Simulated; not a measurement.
# MgCNi3, PBEsol: a self-consistent calculation at fixed positions

Program: an electronic-structure code (development build), plane waves with its own PAW datasets. The cell matches entry 1100063 of the Crystallography Open Database, at 1.047 times its volume per atom.

## Input

Lengths are in Å, energies in eV and positions fractional. Keys for the starting density, mixing and convergence are left out.

```yaml
crystal:
  lattice:
    - [3.867999, 0.0, 0.0]
    - [0.0, 3.867999, 0.0]
    - [0.0, 0.0, 3.867999]
  atoms:
    - { symbol: Mg, position: [0.0, 0.0, 0.0] }
    - { symbol: C, position: [0.5, 0.5, 0.5] }
    - { symbol: Ni, position: [0.0, 0.5, 0.5] }
    - { symbol: Ni, position: [0.5, 0.0, 0.5] }
    - { symbol: Ni, position: [0.5, 0.5, 0.0] }
kpoints:
  mp_grid: { grid: [5, 5, 5], shift: [0.0, 0.0, 0.0] }
magnetization:
  spin_polarized: false
scf:
  occupations: { method: fermi_dirac }
  lower_state_search: "off"
hamiltonian:
  pseudopotentials: { kind: paw }
  xc: pbesol
basis:
  ecutwfc: 420
```

## Result

- Free energy: -19574.3813 eV per cell, -3914.8763 eV per atom (its zero depends on the PAW datasets)
- Energy extrapolated to zero smearing: -19574.3111 eV per cell
- Valence electrons: 68
- k-points at the start of the run: 10
- Spin: not polarised

Electrons near each atom are the smooth valence density's integral over a sphere (radii in Å: Mg 1.40, C 1.06, Ni 1.38). The spheres may overlap, only waves up to 11 Å⁻¹ are summed, and the values aren't ionic charges.

| Atom | Electrons |
|---|---|
| Mg 1 | 9.16 |
| C 2 | 4.00 |
| Ni 3 | 18.07 |
| Ni 4 | 18.07 |
| Ni 5 | 18.07 |

Long-wave Fourier components of the smooth valence density, as its integral over the cell times exp(-iG·r), in electrons:

| h k l | d, Å | Re | Im |
|---|---|---|---|
| 0 0 1 | 3.868 | -10.0 | 0.00 |
| 0 1 0 | 3.868 | -10.0 | 0.00 |
| 1 0 0 | 3.868 | -10.0 | 0.00 |
| 0 1 1 | 2.735 | -4.15 | 0.00 |
| 0 1 -1 | 2.735 | -4.15 | 0.00 |
| 1 0 1 | 2.735 | -4.15 | 0.00 |
| 1 0 -1 | 2.735 | -4.15 | 0.00 |
| 1 1 0 | 2.735 | -4.15 | 0.00 |
| 1 -1 0 | 2.735 | -4.15 | 0.00 |
| 1 1 1 | 2.233 | 38.7 | 0.00 |
| 1 1 -1 | 2.233 | 38.7 | 0.00 |
| 1 -1 1 | 2.233 | 38.7 | 0.00 |
| 1 -1 -1 | 2.233 | 38.7 | 0.00 |
| 0 0 2 | 1.934 | 37.1 | 0.00 |

This state isn't known to be the ground state.
